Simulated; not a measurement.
# SmSn6, a composed functional: a self-consistent calculation at fixed positions

Program: an electronic-structure code (development build), plane waves with its own PAW datasets. The cell is a known structure type with other elements put in, at an estimated volume. It was generated, and needn't be a real material.

## Input

Lengths are in Å, energies in eV and positions fractional. Keys for the starting density, mixing and convergence are left out.

```yaml
crystal:
  lattice:
    - [5.737289, 0.0, 0.0]
    - [0.0, 5.737289, 0.0]
    - [0.0, 0.0, 5.737289]
  atoms:
    - { symbol: Sm, position: [0.5, 0.5, 0.5] }
    - { symbol: Sn, position: [0.0, 0.0, 0.2967] }
    - { symbol: Sn, position: [0.0, 0.0, 0.7033] }
    - { symbol: Sn, position: [0.2967, 0.0, 0.0] }
    - { symbol: Sn, position: [0.7033, 0.0, 0.0] }
    - { symbol: Sn, position: [0.0, 0.2967, 0.0] }
    - { symbol: Sn, position: [0.0, 0.7033, 0.0] }
kpoints:
  mp_grid: { grid: [3, 3, 3], shift: [0.5, 0.5, 0.5] }
magnetization:
  spin_polarized: false
scf:
  occupations: { method: fermi_dirac, width: 0.0348 }
  lower_state_search: "off"
hamiltonian:
  pseudopotentials: { kind: paw }
  xc:
    exchange: { pbe: { weight: 1.0, kappa: 0.577, mu: 0.1181 } }
    correlation: pbesol
basis:
  ecutwfc: 420
```

## Result

- Free energy: -43765.1418 eV per cell, -6252.1631 eV per atom (its zero depends on the PAW datasets)
- Energy extrapolated to zero smearing: -43765.0123 eV per cell
- Valence electrons: 100
- k-points at the start of the run: 4
- Spin: not polarised

Electrons near each atom are the smooth valence density's integral over a sphere (radii in Å: Sm 1.40, Sn 1.40). The spheres may overlap, only waves up to 11 Å⁻¹ are summed, and the values aren't ionic charges.

| Atom | Electrons |
|---|---|
| Sm 1 | 13.57 |
| Sn 2 | 13.32 |
| Sn 3 | 13.32 |
| Sn 4 | 13.32 |
| Sn 5 | 13.32 |
| Sn 6 | 13.32 |
| Sn 7 | 13.32 |

Long-wave Fourier components of the smooth valence density, as its integral over the cell times exp(-iG·r), in electrons:

| h k l | d, Å | Re | Im |
|---|---|---|---|
| 0 0 1 | 5.737 | 27.3 | 0.00 |
| 0 1 0 | 5.737 | 27.3 | 0.00 |
| 1 0 0 | 5.737 | 27.3 | 0.00 |
| 0 1 1 | 4.057 | 19.4 | 0.00 |
| 0 1 -1 | 4.057 | 19.4 | 0.00 |
| 1 0 1 | 4.057 | 19.4 | 0.00 |
| 1 0 -1 | 4.057 | 19.4 | 0.00 |
| 1 1 0 | 4.057 | 19.4 | 0.00 |
| 1 -1 0 | 4.057 | 19.4 | 0.00 |
| 1 1 1 | 3.312 | -24.6 | 0.00 |
| 1 1 -1 | 3.312 | -24.6 | 0.00 |
| 1 -1 1 | 3.312 | -24.6 | 0.00 |
| 1 -1 -1 | 3.312 | -24.6 | 0.00 |
| 0 0 2 | 2.869 | 26.8 | 0.00 |

This state isn't known to be the ground state.
